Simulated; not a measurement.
# Ni3Ce, a composed functional: a self-consistent calculation at fixed positions

Program: an electronic-structure code (development build), plane waves with its own PAW datasets. The cell is a known structure type with other elements put in, at an estimated volume. It was generated, and needn't be a real material.

## Input

Lengths are in Å, energies in eV and positions fractional. Keys for the starting density, mixing and convergence are left out.

```yaml
crystal:
  lattice:
    - [3.843402, 0.0, 0.0]
    - [0.0, 3.843402, 0.0]
    - [0.0, 0.0, 3.843402]
  atoms:
    - { symbol: Ni, position: [0.0, 0.5, 0.5] }
    - { symbol: Ni, position: [0.5, 0.0, 0.5] }
    - { symbol: Ni, position: [0.5, 0.5, 0.0] }
    - { symbol: Ce, position: [0.0, 0.0, 0.0] }
kpoints:
  mp_grid: { grid: [5, 5, 5], shift: [0.5, 0.5, 0.5] }
magnetization:
  spin_polarized: false
scf:
  occupations: { method: methfessel_paxton, width: 0.0658 }
  lower_state_search: standard
hamiltonian:
  pseudopotentials: { kind: paw }
  xc: { exchange: r2scan, correlation: pbesol }
basis:
  ecutwfc: 500
```

## Result

- Free energy: -24149.8377 eV per cell, -6037.4594 eV per atom (its zero depends on the PAW datasets)
- Energy extrapolated to zero smearing: -24149.8383 eV per cell
- Valence electrons: 66
- k-points at the start of the run: 10
- Spin: not polarised

Electrons near each atom are the smooth valence density's integral over a sphere (radii in Å: Ni 1.38, Ce 1.40). The spheres may overlap, only waves up to 11 Å⁻¹ are summed, and the values aren't ionic charges.

| Atom | Electrons |
|---|---|
| Ni 1 | 17.82 |
| Ni 2 | 17.82 |
| Ni 3 | 17.82 |
| Ce 4 | 9.75 |

Long-wave Fourier components of the smooth valence density, as the integral over the cell of the density times exp(-iG·r), in electrons:

| h k l | d, Å | Re | Im |
|---|---|---|---|
| 0 0 1 | 3.843 | -8.60 | 0.00 |
| 0 1 0 | 3.843 | -8.60 | 0.00 |
| 1 0 0 | 3.843 | -8.60 | 0.00 |
| 0 1 1 | 2.718 | -9.23 | 0.00 |
| 0 1 -1 | 2.718 | -9.23 | 0.00 |
| 1 0 1 | 2.718 | -9.23 | 0.00 |
| 1 0 -1 | 2.718 | -9.23 | 0.00 |
| 1 1 0 | 2.718 | -9.23 | 0.00 |
| 1 -1 0 | 2.718 | -9.23 | 0.00 |
| 1 1 1 | 2.219 | 36.3 | 0.00 |
| 1 1 -1 | 2.219 | 36.3 | 0.00 |
| 1 -1 1 | 2.219 | 36.3 | 0.00 |
| 1 -1 -1 | 2.219 | 36.3 | 0.00 |
| 0 0 2 | 1.922 | 31.6 | 0.00 |

This state isn't known to be the ground state. Spin polarisation was switched off, and a magnetic state may lie much lower.
